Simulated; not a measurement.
# Cs2Sb2O2, LDA with spin-orbit coupling: a self-consistent calculation at fixed positions

Program: an electronic-structure code (development build), plane waves with its own PAW datasets. The cell is a known structure type with other elements put in, at an estimated volume. It was generated, and needn't be a real material.

## Input

Lengths are in Å, energies in eV and positions fractional. Keys for the starting density, mixing and convergence are left out.

```yaml
crystal:
  lattice:
    - [4.309662, 0.0, 0.0]
    - [0.0, 4.309662, 0.0]
    - [0.0, 0.0, 8.272993]
  atoms:
    - { symbol: Cs, position: [0.0, 0.5, 0.1789] }
    - { symbol: Cs, position: [0.5, 0.0, 0.8211] }
    - { symbol: Sb, position: [0.0, 0.5, 0.6183] }
    - { symbol: Sb, position: [0.5, 0.0, 0.3817] }
    - { symbol: O, position: [0.0, 0.0, 0.0] }
    - { symbol: O, position: [0.5, 0.5, 0.0] }
kpoints:
  mp_grid: { grid: [4, 4, 2], shift: [0.0, 0.0, 0.5] }
magnetization:
  noncollinear: true
  spin_orbit: true
scf:
  occupations: { method: fermi_dirac, width: 0.0476 }
hamiltonian:
  pseudopotentials: { kind: paw_fr }
  xc: lda
basis:
  ecutwfc: 420
```

## Result

- Free energy: -24798.0117 eV per cell, -4133.0019 eV per atom (its zero depends on the PAW datasets)
- Energy extrapolated to zero smearing: -24797.9718 eV per cell
- Valence electrons: 60
- k-points at the start of the run: 6
- Spin: spinor wavefunctions, with every site's spin moment under 0.01 μB

Electrons near each atom are the smooth valence density's integral over a sphere (radii in Å: Cs 1.40, Sb 1.40, O 0.95). The spheres may overlap, only waves up to 11 Å⁻¹ are summed, and the values aren't ionic charges.

| Atom | Electrons |
|---|---|
| Cs 1 | 6.72 |
| Cs 2 | 6.72 |
| Sb 3 | 12.84 |
| Sb 4 | 12.84 |
| O 5 | 5.39 |
| O 6 | 5.39 |

Long-wave Fourier components of the smooth valence density, as its integral over the cell times exp(-iG·r), in electrons:

| h k l | d, Å | Re | Im |
|---|---|---|---|
| 0 0 1 | 8.273 | -1.82 | 0.00 |
| 0 0 2 | 4.136 | 6.27 | 0.00 |
| 0 1 1 | 3.822 | 0.00 | -6.07 |
| 0 1 -1 | 3.822 | 0.00 | 6.07 |
| 1 0 1 | 3.822 | 0.00 | 6.07 |
| 1 0 -1 | 3.822 | 0.00 | -6.07 |
| 1 1 0 | 3.047 | -14.9 | 0.00 |
| 1 -1 0 | 3.047 | -14.9 | 0.00 |
| 0 1 2 | 2.984 | 0.00 | 21.9 |
| 0 1 -2 | 2.984 | 0.00 | -21.9 |
| 1 0 2 | 2.984 | 0.00 | -21.9 |
| 1 0 -2 | 2.984 | 0.00 | 21.9 |
| 1 1 1 | 2.860 | 18.8 | 0.00 |
| 1 1 -1 | 2.860 | 18.8 | 0.00 |

A later search on this cell and these settings reached a lower state, so the state above isn't the ground state.
